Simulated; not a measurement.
# BaF5Cr, r2SCAN: a self-consistent calculation at fixed positions

Program: an electronic-structure code (development build), plane waves with its own PAW datasets. The cell is a crystal's, with a point defect. It was generated, and needn't be a real material.

## Input

Lengths are in Å, energies in eV and positions fractional. Keys for the starting density, mixing and convergence are left out.

```yaml
crystal:
  lattice:
    - [3.552005, 2.040592, 2.314504]
    - [-3.569636, 2.011464, 2.367558]
    - [-0.034041, -4.062883, 2.350658]
  atoms:
    - { symbol: Ba, position: [0.487766, 0.499951, 0.510451] }
    - { symbol: F, position: [0.252185, 0.930382, 0.299271] }
    - { symbol: F, position: [0.289215, 0.256291, 0.887459] }
    - { symbol: F, position: [0.888742, 0.207194, 0.262619] }
    - { symbol: F, position: [0.145071, 0.774533, 0.737585] }
    - { symbol: F, position: [0.743609, 0.745653, 0.082122] }
    - { symbol: Cr, position: [0.030983, 0.066172, 0.00998] }
kpoints:
  mp_grid: { grid: [4, 4, 4], shift: [0.5, 0.0, 0.0] }
magnetization:
  spin_polarized: false
scf:
  occupations: { method: fermi_dirac }
  lower_state_search: "off"
hamiltonian:
  pseudopotentials: { kind: paw }
  xc: r2scan
basis:
  ecutwfc: 500
```

## Result

- Free energy: -13399.8988 eV per cell, -1914.2713 eV per atom (its zero depends on the PAW datasets)
- Energy extrapolated to zero smearing: -13399.8087 eV per cell
- Valence electrons: 59
- k-points at the start of the run: 32
- Spin: not polarised

Electrons near each atom are the smooth valence density's integral over a sphere (radii in Å: Ba 1.40, F 0.96, Cr 1.40). The spheres may overlap, only waves up to 11 Å⁻¹ are summed, and the values aren't ionic charges.

| Atom | Electrons |
|---|---|
| Ba 1 | 7.35 |
| F 2 | 6.78 |
| F 3 | 6.90 |
| F 4 | 6.93 |
| F 5 | 6.76 |
| F 6 | 6.75 |
| Cr 7 | 16.35 |

Long-wave Fourier components of the smooth valence density, as its integral over the cell times exp(-iG·r), in electrons:

| h k l | d, Å | Re | Im |
|---|---|---|---|
| 0 1 0 | 4.645 | 12.5 | -1.36 |
| 0 0 1 | 4.610 | 12.8 | -5.48 |
| 1 0 0 | 4.605 | 12.0 | -9.85 |
| 1 -1 0 | 3.560 | 17.1 | -3.02 |
| 1 0 -1 | 3.539 | 3.01 | 3.62 |
| 0 1 -1 | 3.514 | 14.2 | 2.67 |
| 0 1 1 | 3.074 | 7.57 | -10.1 |
| 1 1 0 | 3.041 | 11.9 | -9.39 |
| 1 0 1 | 3.035 | 19.6 | -1.24 |
| 1 -1 -1 | 2.840 | 10.5 | 1.22 |
| 1 -1 1 | 2.796 | 20.2 | 3.58 |
| 1 1 -1 | 2.791 | 6.12 | -0.30 |
| 1 1 1 | 2.344 | -14.6 | -5.00 |
| 0 2 0 | 2.322 | -7.64 | -3.01 |

This state isn't known to be the ground state.
